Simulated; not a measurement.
# B2Hg2Rb2, r2SCAN: a self-consistent calculation at fixed positions

Program: an electronic-structure code (development build), plane waves with its own PAW datasets. The cell is a known structure type with other elements put in, at an estimated volume. It was generated, and needn't be a real material.

## Input

Lengths are in Å, energies in eV and positions fractional. Keys for the starting density, mixing and convergence are left out.

```yaml
crystal:
  lattice:
    - [2.155061, 3.732675, 0.0]
    - [-2.155061, 3.732675, 0.0]
    - [0.0, 0.0, 9.542339]
  atoms:
    - { symbol: B, position: [0.3333, 0.3334, 0.25] }
    - { symbol: B, position: [0.6666, 0.6667, 0.75] }
    - { symbol: Hg, position: [0.3333, 0.3334, 0.75] }
    - { symbol: Hg, position: [0.6666, 0.6667, 0.25] }
    - { symbol: Rb, position: [0.0, 0.0, 0.0] }
    - { symbol: Rb, position: [0.0, 0.0, 0.5] }
kpoints:
  mp_grid: { grid: [5, 5, 2], shift: [0.0, 0.0, 0.5] }
magnetization:
  spin_polarized: false
scf:
  occupations: { method: cold, width: 0.0931 }
  lower_state_search: "off"
hamiltonian:
  pseudopotentials: { kind: paw }
  xc: r2scan
basis:
  ecutwfc: 500
```

## Result

- Free energy: -34519.9267 eV per cell, -5753.3211 eV per atom (its zero depends on the PAW datasets)
- Energy extrapolated to zero smearing: -34519.9289 eV per cell
- Valence electrons: 64
- k-points at the start of the run: 9
- Spin: not polarised

Electrons near each atom are the smooth valence density's integral over a sphere (radii in Å: B 1.15, Hg 1.40, Rb 1.40). The spheres may overlap, only waves up to 11 Å⁻¹ are summed, and the values aren't ionic charges.

| Atom | Electrons |
|---|---|
| B 1 | 2.25 |
| B 2 | 2.25 |
| Hg 3 | 18.66 |
| Hg 4 | 18.66 |
| Rb 5 | 7.50 |
| Rb 6 | 7.50 |

Long-wave Fourier components of the smooth valence density, as its integral over the cell times exp(-iG·r), in electrons:

| h k l | d, Å | Re | Im |
|---|---|---|---|
| 0 0 2 | 4.771 | -24.8 | 0.00 |
| 1 0 0 | 3.733 | -5.69 | -0.01 |
| 0 1 0 | 3.733 | -5.69 | 0.01 |
| 1 1 0 | 3.733 | -5.68 | 0.00 |
| 0 1 1 | 3.476 | 21.3 | -0.01 |
| 0 1 -1 | 3.476 | -21.3 | 0.01 |
| 1 0 1 | 3.476 | 21.3 | 0.01 |
| 1 0 -1 | 3.476 | -21.3 | -0.01 |
| 1 1 1 | 3.476 | -21.4 | 0.00 |
| 1 1 -1 | 3.476 | 21.4 | 0.00 |
| 1 0 2 | 2.940 | 21.6 | 0.00 |
| 1 0 -2 | 2.940 | 21.6 | 0.00 |
| 0 1 2 | 2.940 | 21.6 | 0.00 |
| 0 1 -2 | 2.940 | 21.6 | 0.00 |

This state isn't known to be the ground state.
